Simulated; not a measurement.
# Zn2Al4O8, r2SCAN: a self-consistent calculation at fixed positions

Program: an electronic-structure code (development build), plane waves with its own PAW datasets. The cell matches entry 9006200 of the Crystallography Open Database, at 1.001 times its volume per atom.

## Input

Lengths are in Å, energies in eV and positions fractional. Keys for the starting density, mixing and convergence are left out.

```yaml
crystal:
  lattice:
    - [0.0, 4.044083, 4.044083]
    - [4.044083, 0.0, 4.044083]
    - [4.044083, 4.044083, 0.0]
  atoms:
    - { symbol: Zn, position: [0.125, 0.125, 0.125] }
    - { symbol: Zn, position: [0.875, 0.875, 0.875] }
    - { symbol: Al, position: [0.5, 0.5, 0.5] }
    - { symbol: Al, position: [0.0, 0.5, 0.5] }
    - { symbol: Al, position: [0.5, 0.5, 0.0] }
    - { symbol: Al, position: [0.5, 0.0, 0.5] }
    - { symbol: O, position: [0.2637, 0.2637, 0.2637] }
    - { symbol: O, position: [0.2911, 0.7363, 0.7363] }
    - { symbol: O, position: [0.2637, 0.2637, 0.7089] }
    - { symbol: O, position: [0.7363, 0.2911, 0.7363] }
    - { symbol: O, position: [0.7089, 0.2637, 0.2637] }
    - { symbol: O, position: [0.7363, 0.7363, 0.7363] }
    - { symbol: O, position: [0.2637, 0.7089, 0.2637] }
    - { symbol: O, position: [0.7363, 0.7363, 0.2911] }
kpoints:
  mp_grid: { grid: [4, 4, 4], shift: [0.0, 0.0, 0.0] }
magnetization:
  spin_polarized: false
scf:
  occupations: { method: fermi_dirac, width: 0.0579 }
  lower_state_search: "off"
hamiltonian:
  pseudopotentials: { kind: paw }
  xc: r2scan
basis:
  ecutwfc: 500
```

## Result

- Free energy: -13381.3966 eV per cell, -955.8140 eV per atom (its zero depends on the PAW datasets)
- Energy extrapolated to zero smearing: -13381.3966 eV per cell
- Valence electrons: 84
- k-points at the start of the run: 8
- Spin: not polarised

Electrons near each atom are the smooth valence density's integral over a sphere (radii in Å: Zn 1.40, Al 1.40, O 0.95). The spheres may overlap, only waves up to 11 Å⁻¹ are summed, and the values aren't ionic charges.

| Atom | Electrons |
|---|---|
| Zn 1 | 11.97 |
| Zn 2 | 11.97 |
| Al 3 | 3.77 |
| Al 4 | 3.77 |
| Al 5 | 3.77 |
| Al 6 | 3.77 |
| O 7 | 5.90 |
| O 8 | 5.90 |
| O 9 | 5.90 |
| O 10 | 5.90 |
| O 11 | 5.90 |
| O 12 | 5.90 |
| O 13 | 5.90 |
| O 14 | 5.90 |

Long-wave Fourier components of the smooth valence density, as its integral over the cell times exp(-iG·r), in electrons:

| h k l | d, Å | Re | Im |
|---|---|---|---|
| 0 0 1 | 4.670 | 5.82 | 0.00 |
| 0 1 0 | 4.670 | 5.82 | 0.00 |
| 1 0 0 | 4.670 | 5.82 | 0.00 |
| 1 1 1 | 4.670 | -5.82 | 0.00 |
| 0 1 -1 | 2.860 | 17.5 | 0.00 |
| 1 0 -1 | 2.860 | 17.5 | 0.00 |
| 1 1 2 | 2.860 | -17.5 | 0.00 |
| 1 2 1 | 2.860 | -17.5 | 0.00 |
| 1 -1 0 | 2.860 | 17.5 | 0.00 |
| 2 1 1 | 2.860 | -17.5 | 0.00 |
| 0 1 2 | 2.439 | -9.40 | 0.00 |
| 0 2 1 | 2.439 | -9.40 | 0.00 |
| 1 0 2 | 2.439 | -9.40 | 0.00 |
| 1 1 -1 | 2.439 | 9.40 | 0.00 |

This state isn't known to be the ground state.
